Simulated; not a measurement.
# Y2O2Ca2, a composed functional: a self-consistent calculation at fixed positions

Program: an electronic-structure code (development build), plane waves with its own PAW datasets. The cell is a known structure type with other elements put in, at an estimated volume, with no exact symmetry. It was generated, and needn't be a real material.

## Input

Lengths are in Å, energies in eV and positions fractional. Keys for the starting density, mixing and convergence are left out.

```yaml
crystal:
  lattice:
    - [3.91437518, 0.03950791, -0.01533959]
    - [0.03950791, 3.99275056, 0.105503]
    - [-0.0288763, 0.19859761, 7.45121524]
  atoms:
    - { symbol: "Y", position: [0.000328, 0.485559, 0.168969] }
    - { symbol: "Y", position: [0.499443, 0.012778, 0.837627] }
    - { symbol: O, position: [0.008167, 0.999815, 0.993035] }
    - { symbol: O, position: [0.465752, 0.509761, 0.001741] }
    - { symbol: Ca, position: [0.97044, 0.496305, 0.599324] }
    - { symbol: Ca, position: [0.524808, 0.000553, 0.35166] }
kpoints:
  mp_grid: { grid: [5, 5, 3], shift: [0.0, 0.0, 0.0] }
magnetization:
  spin_polarized: false
scf:
  occupations: { method: fermi_dirac }
  lower_state_search: "off"
hamiltonian:
  pseudopotentials: { kind: paw }
  xc: { exchange: { rpbe: 0.72, slater: 0.28 }, correlation: lyp }
basis:
  ecutwfc: 420
```

## Result

- Free energy: -12358.5074 eV per cell, -2059.7512 eV per atom (its zero depends on the PAW datasets)
- Energy extrapolated to zero smearing: -12358.4310 eV per cell
- Valence electrons: 54
- k-points at the start of the run: 38
- Spin: not polarised

Electrons near each atom are the smooth valence density's integral over a sphere (radii in Å: Y 1.40, O 0.95, Ca 1.40). The spheres may overlap, only waves up to 11 Å⁻¹ are summed, and the values aren't ionic charges.

| Atom | Electrons |
|---|---|
| Y 1 | 9.05 |
| Y 2 | 9.01 |
| O 3 | 5.67 |
| O 4 | 5.67 |
| Ca 5 | 8.62 |
| Ca 6 | 8.68 |

Long-wave Fourier components of the smooth valence density, as its integral over the cell times exp(-iG·r), in electrons:

| h k l | d, Å | Re | Im |
|---|---|---|---|
| 0 0 1 | 7.443 | 8.47 | -1.96 |
| 0 1 0 | 3.988 | 0.04 | -0.99 |
| 1 0 0 | 3.914 | 0.05 | 0.87 |
| 0 0 2 | 3.722 | 4.16 | 0.72 |
| 0 1 1 | 3.596 | 1.57 | 2.24 |
| 1 0 -1 | 3.476 | -1.48 | -1.00 |
| 1 0 1 | 3.452 | -1.27 | -4.64 |
| 0 1 -1 | 3.440 | 1.53 | -2.27 |
| 1 1 0 | 2.822 | -11.4 | 0.14 |
| 0 1 2 | 2.796 | -2.98 | 19.5 |
| 1 -1 0 | 2.765 | -11.3 | 0.94 |
| 1 0 -2 | 2.709 | 2.66 | 16.2 |
| 1 0 2 | 2.685 | 2.95 | -18.2 |
| 1 1 1 | 2.667 | 11.2 | 2.07 |

This state isn't known to be the ground state.
